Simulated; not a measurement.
# Y2Si2O7F, r2SCAN: a self-consistent calculation at fixed positions

Program: an electronic-structure code (development build), plane waves with its own PAW datasets. The cell is a crystal's, with a point defect. It was generated, and needn't be a real material.

## Input

Lengths are in Å, energies in eV and positions fractional. Keys for the starting density, mixing and convergence are left out.

```yaml
crystal:
  lattice:
    - [3.471109, 4.514475, -0.049846]
    - [3.548924, -4.574131, 0.458361]
    - [0.705344, 0.25362, -4.744078]
  atoms:
    - { symbol: "Y", position: [0.300819, 0.678362, 0.986653] }
    - { symbol: "Y", position: [0.720071, 0.322824, 0.995837] }
    - { symbol: Si, position: [0.243688, 0.210852, 0.584574] }
    - { symbol: Si, position: [0.771584, 0.785605, 0.404812] }
    - { symbol: O, position: [0.97857, 0.009161, 0.519385] }
    - { symbol: O, position: [0.422958, 0.403248, 0.241209] }
    - { symbol: O, position: [0.640942, 0.643117, 0.679796] }
    - { symbol: O, position: [0.425252, 0.104548, 0.769731] }
    - { symbol: O, position: [0.940821, 0.62684, 0.20793] }
    - { symbol: O, position: [0.647192, 0.928806, 0.168102] }
    - { symbol: O, position: [0.093693, 0.369128, 0.801988] }
    - { symbol: F, position: [0.228548, 0.10224, 0.218064] }
kpoints:
  mp_grid: { grid: [4, 3, 4], shift: [0.5, 0.0, 0.5] }
magnetization:
  spin_polarized: false
scf:
  occupations: { method: gaussian, width: 0.1993 }
  lower_state_search: "off"
hamiltonian:
  pseudopotentials: { kind: paw }
  xc: r2scan
total_charge: 2
basis:
  ecutwfc: 500
```

## Result

- Free energy: -13811.5670 eV per cell, -1150.9639 eV per atom (its zero depends on the PAW datasets)
- Energy extrapolated to zero smearing: -13811.5023 eV per cell
- Valence electrons: 77
- k-points at the start of the run: 24
- Spin: not polarised

Electrons near each atom are the smooth valence density's integral over a sphere (radii in Å: Y 1.40, Si 1.40, O 0.95, F 0.96). The spheres may overlap, only waves up to 11 Å⁻¹ are summed, and the values aren't ionic charges.

| Atom | Electrons |
|---|---|
| Y 1 | 8.86 |
| Y 2 | 8.98 |
| Si 3 | 5.67 |
| Si 4 | 6.57 |
| O 5 | 5.78 |
| O 6 | 5.59 |
| O 7 | 5.78 |
| O 8 | 5.71 |
| O 9 | 5.84 |
| O 10 | 5.64 |
| O 11 | 5.87 |
| F 12 | 6.61 |

Long-wave Fourier components of the smooth valence density, as its integral over the cell times exp(-iG·r), in electrons:

| h k l | d, Å | Re | Im |
|---|---|---|---|
| 0 1 0 | 5.619 | -1.79 | -3.99 |
| 1 0 0 | 5.458 | -4.18 | -2.66 |
| 0 0 1 | 4.755 | 12.2 | -4.58 |
| 1 -1 0 | 4.524 | 6.41 | -2.73 |
| 1 0 1 | 3.857 | -6.02 | -3.53 |
| 0 1 1 | 3.640 | -4.89 | -4.68 |
| 0 1 -1 | 3.620 | -11.5 | 1.09 |
| 1 1 0 | 3.501 | -5.90 | -1.81 |
| 1 -1 1 | 3.472 | -23.7 | -3.19 |
| 1 0 -1 | 3.365 | -6.28 | -0.73 |
| 1 -1 -1 | 3.113 | -11.5 | 5.06 |
| 1 1 1 | 2.951 | 9.33 | 0.94 |
| 0 2 0 | 2.810 | 2.36 | -6.44 |
| 1 -2 0 | 2.800 | 10.4 | -0.41 |

This state isn't known to be the ground state.
